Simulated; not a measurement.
# RbNbF3, r2SCAN +U with spin-orbit coupling: a self-consistent calculation at fixed positions

Program: an electronic-structure code (development build), plane waves with its own PAW datasets. The cell is a known structure type with other elements put in, at an estimated volume. It was generated, and needn't be a real material.

## Input

Lengths are in Å, energies in eV and positions fractional. Keys for the starting density, mixing and convergence are left out.

```yaml
crystal:
  lattice:
    - [-4.188689, 0.0, 0.0]
    - [0.0, -3.052939, 3.075489]
    - [0.0, 3.052939, 3.075489]
  atoms:
    - { symbol: Rb, position: [0.0, 0.02736, 0.02736] }
    - { symbol: Nb, position: [0.5, 0.5057, 0.5057], spin: 1, spin_axis: [0.0, 0.7045, 0.7097] }
    - { symbol: F, position: [0.0, 0.5487, 0.5487] }
    - { symbol: F, position: [0.5, 0.0581, 0.5403] }
    - { symbol: F, position: [0.5, 0.5403, 0.0581] }
kpoints:
  mp_grid: { grid: [4, 4, 4], shift: [0.5, 0.5, 0.5] }
magnetization:
  noncollinear: true
  spin_orbit: true
scf:
  occupations: { method: gaussian, width: 0.0578 }
hamiltonian:
  pseudopotentials: { kind: paw_fr }
  xc: r2scan
  hubbard:
    projectors: all-electron-ortho-atomic
    sites: [{ species: Nb, l: d, u_eff: 3.22 }]
basis:
  ecutwfc: 500
```

## Result

- Free energy: -10263.2861 eV per cell, -2052.6572 eV per atom (its zero depends on the PAW datasets)
- Energy extrapolated to zero smearing: -10263.2861 eV per cell
- Valence electrons: 43
- k-points at the start of the run: 32
- Spin: spinor wavefunctions
- Total spin moment of the cell: about (0.0, 2.1, 2.1) μB

Electrons near each atom are the smooth valence density's integral over a sphere (radii in Å: Rb 1.40, Nb 1.40, F 0.96). The spheres may overlap, only waves up to 11 Å⁻¹ are summed, and the values aren't ionic charges. The spin moments are the program's own, under a smooth weight round each atom that overlaps its neighbours', so an atom can show some of a neighbour's spin and they needn't add up to the total.

| Atom | Electrons | Spin moment (x, y, z), μB |
|---|---|---|
| Rb 1 | 7.47 | 0.00, 0.01, 0.01 |
| Nb 2 | 11.80 | 0.00, 1.28, 1.29 |
| F 3 | 6.81 | 0.00, 0.21, 0.21 |
| F 4 | 6.82 | 0.00, 0.20, 0.21 |
| F 5 | 6.82 | 0.00, 0.20, 0.21 |

Eigenvalues of the Hubbard occupation matrices (spin and orbital together):

- Nb 2 4d: 0.07 0.07 0.08 0.15 0.15 0.16 0.16 0.99 0.99 0.99

Long-wave Fourier components of the smooth valence density, as its integral over the cell times exp(-iG·r), in electrons:

| h k l | d, Å | Re | Im |
|---|---|---|---|
| 0 0 1 | 4.333 | -9.64 | 0.56 |
| 0 1 0 | 4.333 | -9.64 | 0.56 |
| 1 0 0 | 4.189 | -9.52 | 0.00 |
| 0 1 1 | 3.075 | 6.54 | 1.34 |
| 0 1 -1 | 3.053 | 5.81 | 0.00 |
| 1 0 1 | 3.012 | 5.96 | 1.30 |
| 1 0 -1 | 3.012 | 5.96 | -1.30 |
| 1 1 0 | 3.012 | 5.96 | 1.30 |
| 1 -1 0 | 3.012 | 5.96 | -1.30 |
| 1 1 1 | 2.479 | 9.43 | -9.19 |
| 1 -1 -1 | 2.479 | 9.43 | 9.19 |
| 1 1 -1 | 2.467 | 12.2 | 0.00 |
| 1 -1 1 | 2.467 | 12.2 | 0.00 |
| 0 0 2 | 2.167 | 17.2 | -8.65 |

This state isn't known to be the ground state.
